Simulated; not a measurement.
# Bi2Co2O6, r2SCAN: a self-consistent calculation at fixed positions

Program: an electronic-structure code (development build), plane waves with its own PAW datasets. The cell is a known structure type with other elements put in, at an estimated volume. It was generated, and needn't be a real material.

## Input

Lengths are in Å, energies in eV and positions fractional. Keys for the starting density, mixing and convergence are left out.

```yaml
crystal:
  lattice:
    - [5.68181746, 0.0, 0.0]
    - [-2.84090873, 4.92060782, 0.0]
    - [-2.84090873, 1.64020227, 4.71330847]
  atoms:
    - { symbol: Bi, position: [0.0, 0.0, 0.0] }
    - { symbol: Bi, position: [0.5, 0.5, 0.5] }
    - { symbol: Co, position: [0.22288, 0.77712, 0.66864] }
    - { symbol: Co, position: [0.72288, 0.27712, 0.16864] }
    - { symbol: O, position: [0.40564, 0.06156, 0.86632] }
    - { symbol: O, position: [0.93844, 0.47776, 0.86632] }
    - { symbol: O, position: [0.52224, 0.59436, 0.86632] }
    - { symbol: O, position: [0.43844, 0.09436, 0.36632] }
    - { symbol: O, position: [0.02224, 0.56156, 0.36632] }
    - { symbol: O, position: [0.90564, 0.97776, 0.36632] }
kpoints:
  mp_grid: { grid: [4, 4, 4], shift: [0.0, 0.0, 0.5] }
magnetization:
  spin_polarized: false
scf:
  occupations: { method: fermi_dirac }
  lower_state_search: "off"
hamiltonian:
  pseudopotentials: { kind: paw }
  xc: r2scan
basis:
  ecutwfc: 500
```

## Result

- Free energy: -38491.6263 eV per cell, -3849.1626 eV per atom (its zero depends on the PAW datasets)
- Energy extrapolated to zero smearing: -38491.6120 eV per cell
- Valence electrons: 100
- k-points at the start of the run: 10
- Spin: not polarised

Electrons near each atom are the smooth valence density's integral over a sphere (radii in Å: Bi 1.40, Co 1.39, O 0.95). The spheres may overlap, only waves up to 11 Å⁻¹ are summed, and the values aren't ionic charges.

| Atom | Electrons |
|---|---|
| Bi 1 | 12.49 |
| Bi 2 | 12.49 |
| Co 3 | 16.68 |
| Co 4 | 16.68 |
| O 5 | 5.61 |
| O 6 | 5.61 |
| O 7 | 5.61 |
| O 8 | 5.61 |
| O 9 | 5.61 |
| O 10 | 5.61 |

Long-wave Fourier components of the smooth valence density, as the integral over the cell of the density times exp(-iG·r), in electrons:

| h k l | d, Å | Re | Im |
|---|---|---|---|
| 0 1 1 | 4.039 | -12.8 | -15.9 |
| 1 0 -1 | 4.039 | -12.8 | 15.9 |
| 1 -1 0 | 4.039 | -12.8 | -15.9 |
| 0 1 -1 | 2.871 | 28.9 | -9.33 |
| 1 0 1 | 2.871 | 28.9 | 9.33 |
| 1 -1 -2 | 2.871 | 28.9 | -9.33 |
| 1 1 0 | 2.841 | 29.4 | 0.00 |
| 1 -2 -1 | 2.841 | 29.4 | 0.00 |
| 2 -1 -1 | 2.841 | 29.4 | 0.00 |
| 1 1 1 | 2.433 | 7.82 | -6.96 |
| 1 -2 0 | 2.433 | 7.82 | -6.96 |
| 1 -2 -2 | 2.433 | -7.82 | -6.96 |
| 1 1 -1 | 2.433 | -7.82 | -6.96 |
| 2 -1 0 | 2.433 | -7.82 | 6.96 |

This state isn't known to be the ground state. Spin polarisation was switched off, and a magnetic state may lie much lower.
